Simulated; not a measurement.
# Ti4Ca2O8, PBE +U: a self-consistent calculation at fixed positions

Program: an electronic-structure code (development build), plane waves with its own PAW datasets. The cell matches entry 1008077 of the Crystallography Open Database, at 0.978 times its volume per atom.

## Input

Lengths are in Å, energies in eV and positions fractional. Keys for the starting density, mixing and convergence are left out.

```yaml
crystal:
  lattice:
    - [-4.82792092, 0.0, 1.55652925]
    - [0.0, -9.90302027, 0.0]
    - [4.82792092, 0.0, 1.55652925]
  atoms:
    - { symbol: Ti, position: [0.874, 0.935, 0.126] }
    - { symbol: Ti, position: [0.126, 0.065, 0.874] }
    - { symbol: Ti, position: [0.874, 0.565, 0.126] }
    - { symbol: Ti, position: [0.126, 0.435, 0.874] }
    - { symbol: Ca, position: [0.616, 0.75, 0.384] }
    - { symbol: Ca, position: [0.384, 0.25, 0.616] }
    - { symbol: O, position: [0.5, 0.0, 0.5] }
    - { symbol: O, position: [0.5, 0.5, 0.5] }
    - { symbol: O, position: [0.94, 0.75, 0.06] }
    - { symbol: O, position: [0.06, 0.25, 0.94] }
    - { symbol: O, position: [0.764, 0.1, 0.236] }
    - { symbol: O, position: [0.236, 0.9, 0.764] }
    - { symbol: O, position: [0.764, 0.4, 0.236] }
    - { symbol: O, position: [0.236, 0.6, 0.764] }
kpoints:
  mp_grid: { grid: [6, 2, 6], shift: [0.5, 0.0, 0.5] }
magnetization:
  spin_polarized: true
scf:
  occupations: { method: methfessel_paxton, width: 0.1739 }
hamiltonian:
  pseudopotentials: { kind: paw }
  xc: pbe
  hubbard:
    projectors: all-electron-ortho-atomic
    sites: [{ species: Ti, l: d, u_eff: 5.59 }]
basis:
  ecutwfc: 420
```

## Result

- Free energy: -18177.4515 eV per cell, -1298.3894 eV per atom (its zero depends on the PAW datasets)
- Energy extrapolated to zero smearing: -18177.4515 eV per cell
- Valence electrons: 116
- k-points at the start of the run: 36 (the crystal's symmetry wasn't imposed)
- Spin: collinear
- Total spin moment of the cell: about 0.0 μB

Electrons near each atom are the smooth valence density's integral over a sphere (radii in Å: Ti 1.40, Ca 1.40, O 0.95). The spheres may overlap, only waves up to 11 Å⁻¹ are summed, and the values aren't ionic charges. The spin moments are the program's own, from other spheres that don't overlap.

| Atom | Electrons | Spin moment, μB |
|---|---|---|
| Ti 1 | 11.66 | 0.66 |
| Ti 2 | 11.66 | -0.66 |
| Ti 3 | 11.66 | -0.66 |
| Ti 4 | 11.66 | 0.66 |
| Ca 5 | 8.70 | 0.00 |
| Ca 6 | 8.70 | 0.00 |
| O 7 | 5.82 | 0.00 |
| O 8 | 5.82 | 0.00 |
| O 9 | 5.83 | 0.00 |
| O 10 | 5.83 | 0.00 |
| O 11 | 5.83 | -0.02 |
| O 12 | 5.83 | 0.02 |
| O 13 | 5.83 | 0.02 |
| O 14 | 5.83 | -0.02 |

Long-wave Fourier components of the smooth valence density, as its integral over the cell times exp(-iG·r), in electrons:

| h k l | d, Å | Re | Im |
|---|---|---|---|
| 0 2 0 | 4.952 | 17.4 | 0.00 |
| 1 0 -1 | 4.828 | -1.51 | 0.00 |
| 1 1 -1 | 4.340 | -5.06 | 0.00 |
| 1 -1 -1 | 4.340 | 5.06 | 0.00 |
| 1 2 -1 | 3.457 | -5.00 | 0.00 |
| 1 -2 -1 | 3.457 | -5.00 | 0.00 |
| 0 0 1 | 2.963 | 12.7 | 0.00 |
| 1 0 0 | 2.963 | 12.7 | 0.00 |
| 0 1 1 | 2.839 | 7.87 | 0.00 |
| 0 1 -1 | 2.839 | -7.87 | 0.00 |
| 1 1 0 | 2.839 | -7.87 | 0.00 |
| 1 -1 0 | 2.839 | 7.87 | 0.00 |
| 1 3 -1 | 2.725 | -26.9 | 0.00 |
| 1 -3 -1 | 2.725 | 26.9 | 0.00 |

This state isn't known to be the ground state.
